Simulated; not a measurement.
# Pb2S2CoPt3, PBE: a self-consistent calculation at fixed positions

Program: an electronic-structure code (development build), plane waves with its own PAW datasets. The cell is a stack of two films. It was generated, and needn't be a real material.

## Input

Lengths are in Å, energies in eV and positions fractional. Keys for the starting density, mixing and convergence are left out.

```yaml
crystal:
  lattice:
    - [4.112099, 0.020849, -0.001857]
    - [1.093266, 3.808747, 0.014286]
    - [-0.00532, 0.045502, 11.715179]
  atoms:
    - { symbol: Pb, position: [0.496987, 0.379926, 0.074883] }
    - { symbol: Pb, position: [0.802959, 0.658397, 0.368686] }
    - { symbol: S, position: [0.151768, 0.023258, 0.214952] }
    - { symbol: S, position: [0.464651, 0.329136, 0.521237] }
    - { symbol: Co, position: [0.377975, 0.367574, 0.890846] }
    - { symbol: Pt, position: [0.361584, 0.850821, 0.733572] }
    - { symbol: Pt, position: [0.850383, 0.83625, 0.887631] }
    - { symbol: Pt, position: [0.87185, 0.342879, 0.717551] }
kpoints:
  mp_grid: { grid: [5, 5, 2], shift: [0.0, 0.0, 0.0] }
magnetization:
  spin_polarized: false
scf:
  occupations: { method: fermi_dirac }
  lower_state_search: "off"
hamiltonian:
  pseudopotentials: { kind: paw }
  xc: pbe
basis:
  ecutwfc: 420
```

## Result

- Free energy: -68308.6671 eV per cell, -8538.5834 eV per atom (its zero depends on the PAW datasets)
- Energy extrapolated to zero smearing: -68308.5149 eV per cell
- Valence electrons: 111
- k-points at the start of the run: 26
- Spin: not polarised

Electrons near each atom are the smooth valence density's integral over a sphere (radii in Å: Pb 1.40, S 1.32, Co 1.39, Pt 1.40). The spheres may overlap, only waves up to 11 Å⁻¹ are summed, and the values aren't ionic charges.

| Atom | Electrons |
|---|---|
| Pb 1 | 12.08 |
| Pb 2 | 11.81 |
| S 3 | 5.18 |
| S 4 | 5.06 |
| Co 5 | 16.96 |
| Pt 6 | 17.05 |
| Pt 7 | 16.94 |
| Pt 8 | 16.98 |

Long-wave Fourier components of the smooth valence density, as its integral over the cell times exp(-iG·r), in electrons:

| h k l | d, Å | Re | Im |
|---|---|---|---|
| 0 0 1 | 11.715 | 19.2 | 35.5 |
| 0 0 2 | 5.857 | -17.8 | 20.1 |
| 1 0 0 | 3.947 | -9.49 | 5.10 |
| 0 0 3 | 3.905 | 1.13 | -10.1 |
| 0 1 0 | 3.803 | -11.9 | -1.85 |
| 1 0 -1 | 3.744 | -12.5 | -4.73 |
| 1 0 1 | 3.737 | -5.64 | -7.66 |
| 0 1 1 | 3.626 | 0.46 | -4.23 |
| 0 1 -1 | 3.609 | -3.91 | -7.94 |
| 1 0 -2 | 3.278 | -2.44 | -3.44 |
| 1 0 2 | 3.268 | -18.1 | 6.54 |
| 1 1 0 | 3.229 | 0.53 | 5.11 |
| 0 1 2 | 3.201 | -22.7 | -8.55 |
| 0 1 -2 | 3.179 | 5.28 | -4.23 |

This state isn't known to be the ground state.
